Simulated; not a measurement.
# ZrF3B2, HSE06: a self-consistent calculation at fixed positions

Program: an electronic-structure code (development build), plane waves with its own PAW datasets. The cell is a known structure type with other elements put in, then strained and with its atoms displaced. It was generated, and needn't be a real material.

## Input

Lengths are in Å, energies in eV and positions fractional. Keys for the starting density, mixing and convergence are left out.

```yaml
crystal:
  lattice:
    - [2.397494, 4.201727, -0.006663]
    - [-2.416826, 4.212888, -0.011071]
    - [0.002758, -0.006407, 3.08511]
  atoms:
    - { symbol: Zr, position: [0.961517, 0.01973, 0.967153] }
    - { symbol: F, position: [0.507175, 0.495247, 0.566087] }
    - { symbol: F, position: [0.493294, 0.036641, 0.525152] }
    - { symbol: F, position: [0.991445, 0.545341, 0.504667] }
    - { symbol: B, position: [0.356218, 0.326813, 0.024953] }
    - { symbol: B, position: [0.703914, 0.653082, 0.991022] }
kpoints:
  mp_grid: { grid: [3, 3, 4], shift: [0, 0, 0] }
magnetization:
  spin_polarized: false
scf:
  occupations: { method: fermi_dirac, width: 0.033 }
hamiltonian:
  pseudopotentials: { kind: paw }
  xc: hse06
basis:
  ecutwfc: 420
```

## Result

The hybrid ran on the mesh above. Its free energy and density were then corrected to a 4×4×6 mesh, by adding the change that a PBE run showed between the two meshes.

- Free energy: -6911.1233 eV per cell, -1151.8539 eV per atom (its zero depends on the PAW datasets)
- Valence electrons: 39
- k-points at the start of the run: 19
- Spin: not polarised

Electrons near each atom are the smooth valence density's integral over a sphere (radii in Å: Zr 1.40, F 0.96, B 1.15). The spheres may overlap, only waves up to 11 Å⁻¹ are summed, and the values aren't ionic charges.

| Atom | Electrons |
|---|---|
| Zr 1 | 9.91 |
| F 2 | 6.73 |
| F 3 | 6.73 |
| F 4 | 6.73 |
| B 5 | 2.29 |
| B 6 | 2.26 |

Long-wave Fourier components of the smooth valence density, as its integral over the cell times exp(-iG·r), in electrons:

| h k l | d, Å | Re | Im |
|---|---|---|---|
| 1 1 0 | 4.207 | 0.10 | 3.68 |
| 0 1 0 | 4.187 | -0.11 | -1.02 |
| 1 0 0 | 4.170 | -0.15 | 2.68 |
| 0 0 1 | 3.085 | -7.38 | 4.26 |
| 1 1 -1 | 2.493 | 8.70 | -3.32 |
| 0 1 -1 | 2.488 | 7.85 | -0.47 |
| 1 1 1 | 2.483 | 8.44 | 0.75 |
| 1 0 -1 | 2.481 | 8.31 | 2.60 |
| 1 0 1 | 2.480 | 7.61 | -0.47 |
| 0 1 1 | 2.479 | 8.13 | -1.15 |
| 1 2 0 | 2.428 | 0.94 | -0.60 |
| 2 1 0 | 2.419 | 0.79 | 1.59 |
| 1 -1 0 | 2.407 | 1.19 | -1.89 |
| 2 2 0 | 2.104 | 15.0 | -2.58 |

This state isn't known to be the ground state.
